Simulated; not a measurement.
# CuRb, r2SCAN: a self-consistent calculation at fixed positions

Program: an electronic-structure code (development build), plane waves with its own PAW datasets. The system is an isolated atom, molecule or cluster in a periodic box.

## Input

Lengths are in Å, energies in eV and positions fractional. Keys for the starting density, mixing and convergence are left out.

```yaml
crystal:
  lattice:
    - [11.924794, 0.0, 0.0]
    - [0.0, 13.298804, 0.0]
    - [0.0, 0.0, 10.201512]
  atoms:
    - { symbol: Cu, position: [0.717821, 0.845513, 0.912834] }
    - { symbol: Rb, position: [0.823343, 0.051945, 0.959171] }
kpoints:
  mp_grid: { grid: [1, 1, 1], shift: [0.0, 0.0, 0.0] }
magnetization:
  spin_polarized: false
scf:
  occupations: { method: fermi_dirac }
  lower_state_search: "off"
hamiltonian:
  pseudopotentials: { kind: paw }
  xc: r2scan
basis:
  ecutwfc: 500
```

## Result

- Free energy: -9906.3300 eV per cell, -4953.1650 eV per atom (its zero depends on the PAW datasets)
- Energy extrapolated to zero smearing: -9906.3298 eV per cell
- Valence electrons: 28
- k-points at the start of the run: 1
- Spin: not polarised

Electrons near each atom are the smooth valence density's integral over a sphere (radii in Å: Cu 1.40, Rb 1.40). The spheres may overlap, only waves up to 11 Å⁻¹ are summed, and the values aren't ionic charges.

| Atom | Electrons |
|---|---|
| Cu 1 | 18.11 |
| Rb 2 | 7.45 |

Long-wave Fourier components of the smooth valence density, as its integral over the cell times exp(-iG·r), in electrons:

| h k l | d, Å | Re | Im |
|---|---|---|---|
| 0 1 0 | 13.299 | 18.6 | 13.3 |
| 1 0 0 | 11.925 | -0.29 | 25.9 |
| 0 0 1 | 10.201 | 23.7 | 11.8 |
| 1 1 0 | 8.878 | -11.9 | 12.8 |
| 1 -1 0 | 8.878 | 14.0 | 21.1 |
| 0 1 1 | 8.094 | 8.57 | 18.1 |
| 0 1 -1 | 8.094 | 23.3 | 3.45 |
| 1 0 1 | 7.752 | -11.1 | 20.9 |
| 1 0 -1 | 7.752 | 11.2 | 23.0 |
| 1 1 1 | 6.697 | -14.4 | 3.61 |
| 1 1 -1 | 6.697 | -4.37 | 18.4 |
| 1 -1 1 | 6.697 | 3.08 | 24.9 |
| 1 -1 -1 | 6.697 | 20.3 | 11.3 |
| 0 2 0 | 6.649 | -0.74 | 12.7 |

This state isn't known to be the ground state.
